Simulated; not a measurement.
# O4Cl2Cd2Bi2, LC-ωPBE: a self-consistent calculation at fixed positions

Program: an electronic-structure code (development build), plane waves with its own PAW datasets. The cell is strained, with displaced atoms. It was generated, and needn't be a real material.

## Input

Lengths are in Å, energies in eV and positions fractional. Keys for the starting density, mixing and convergence are left out.

```yaml
crystal:
  lattice:
    - [7.549026, 0.076259, -0.031077]
    - [0.041605, 4.195312, 0.015647]
    - [-1.229188, 0.010269, 5.990089]
  atoms:
    - { symbol: O, position: [0.854977, 0.247683, 0.478864] }
    - { symbol: O, position: [0.136965, 0.758719, 0.489728] }
    - { symbol: O, position: [0.383611, 0.220825, 0.56311] }
    - { symbol: O, position: [0.591002, 0.779842, 0.433804] }
    - { symbol: Cl, position: [0.807228, 0.738304, 0.037036] }
    - { symbol: Cl, position: [0.16684, 0.251236, 0.935488] }
    - { symbol: Cd, position: [0.907916, 0.779285, 0.675738] }
    - { symbol: Cd, position: [0.071432, 0.247419, 0.329025] }
    - { symbol: Bi, position: [0.600707, 0.295193, 0.301399] }
    - { symbol: Bi, position: [0.382896, 0.737849, 0.686172] }
kpoints:
  mp_grid: { grid: [2, 3, 2], shift: [0, 0, 0] }
magnetization:
  spin_polarized: false
scf:
  occupations: { method: fermi_dirac }
hamiltonian:
  pseudopotentials: { kind: paw }
  xc: lc_wpbe
basis:
  ecutwfc: 420
```

## Result

The hybrid ran on the mesh above. Its free energy and density were then corrected to a 3×4×3 mesh, by adding the change that a PBE run showed between the two meshes.

- Free energy: -45713.5444 eV per cell, -4571.3544 eV per atom (its zero depends on the PAW datasets)
- Valence electrons: 108
- k-points at the start of the run: 8
- Spin: not polarised

Electrons near each atom are the smooth valence density's integral over a sphere (radii in Å: O 0.95, Cl 1.28, Cd 1.40, Bi 1.40). The spheres may overlap, only waves up to 11 Å⁻¹ are summed, and the values aren't ionic charges.

| Atom | Electrons |
|---|---|
| O 1 | 5.77 |
| O 2 | 5.74 |
| O 3 | 5.68 |
| O 4 | 5.67 |
| Cl 5 | 6.27 |
| Cl 6 | 6.24 |
| Cd 7 | 18.54 |
| Cd 8 | 18.68 |
| Bi 9 | 12.75 |
| Bi 10 | 12.81 |

Long-wave Fourier components of the smooth valence density, as its integral over the cell times exp(-iG·r), in electrons:

| h k l | d, Å | Re | Im |
|---|---|---|---|
| 1 0 0 | 7.388 | 15.3 | 0.87 |
| 0 0 1 | 5.985 | -35.5 | -0.33 |
| 1 0 -1 | 5.201 | -6.73 | 0.96 |
| 1 0 1 | 4.244 | 1.64 | 1.52 |
| 0 1 0 | 4.195 | 1.43 | 0.08 |
| 2 0 0 | 3.694 | 14.3 | 1.82 |
| 1 1 0 | 3.681 | -5.63 | -2.00 |
| 1 -1 0 | 3.615 | 13.0 | 1.60 |
| 2 0 -1 | 3.478 | 26.1 | 2.73 |
| 0 1 1 | 3.447 | -38.4 | 3.85 |
| 0 1 -1 | 3.423 | 33.0 | -3.86 |
| 1 1 -1 | 3.278 | 7.21 | 2.31 |
| 1 -1 -1 | 3.252 | -3.50 | -3.83 |
| 1 1 1 | 3.010 | -20.2 | -1.01 |

This state isn't known to be the ground state.
